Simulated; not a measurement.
# LiCd, BLYP: a self-consistent calculation at fixed positions

Program: an electronic-structure code (development build), plane waves with its own PAW datasets. The cell is a known structure type with other elements put in, at an estimated volume. It was generated, and needn't be a real material.

## Input

Lengths are in Å, energies in eV and positions fractional. Keys for the starting density, mixing and convergence are left out.

```yaml
crystal:
  lattice:
    - [0.0, 2.701778, 2.701778]
    - [2.701778, 0.0, 2.701778]
    - [2.701778, 2.701778, 0.0]
  atoms:
    - { symbol: Li, position: [0.0, 0.0, 0.0] }
    - { symbol: Cd, position: [0.5, 0.5, 0.5] }
kpoints:
  mp_grid: { grid: [6, 6, 6], shift: [0.0, 0.0, 0.0] }
magnetization:
  spin_polarized: false
scf:
  occupations: { method: gaussian, width: 0.0894 }
  lower_state_search: "off"
hamiltonian:
  pseudopotentials: { kind: paw }
  xc: blyp
basis:
  ecutwfc: 420
```

## Result

- Free energy: -8475.1908 eV per cell, -4237.5954 eV per atom (its zero depends on the PAW datasets)
- Energy extrapolated to zero smearing: -8475.1855 eV per cell
- Valence electrons: 23
- k-points at the start of the run: 16
- Spin: not polarised

Electrons near each atom are the smooth valence density's integral over a sphere (radii in Å: Li 1.40, Cd 1.40). The spheres may overlap, only waves up to 11 Å⁻¹ are summed, and the values aren't ionic charges.

| Atom | Electrons |
|---|---|
| Li 1 | 2.77 |
| Cd 2 | 18.78 |

Long-wave Fourier components of the smooth valence density, as its integral over the cell times exp(-iG·r), in electrons:

| h k l | d, Å | Re | Im |
|---|---|---|---|
| 0 0 1 | 3.120 | -11.9 | 0.00 |
| 0 1 0 | 3.120 | -11.9 | 0.00 |
| 1 0 0 | 3.120 | -11.9 | 0.00 |
| 1 1 1 | 3.120 | -11.9 | 0.00 |
| 0 1 1 | 2.702 | 14.1 | 0.00 |
| 1 0 1 | 2.702 | 14.1 | 0.00 |
| 1 1 0 | 2.702 | 14.1 | 0.00 |
| 0 1 -1 | 1.910 | 10.2 | 0.00 |
| 1 0 -1 | 1.910 | 10.2 | 0.00 |
| 1 1 2 | 1.910 | 10.2 | 0.00 |
| 1 2 1 | 1.910 | 10.2 | 0.00 |
| 1 -1 0 | 1.910 | 10.2 | 0.00 |
| 2 1 1 | 1.910 | 10.2 | 0.00 |
| 0 1 2 | 1.629 | -5.49 | 0.00 |

This state isn't known to be the ground state.
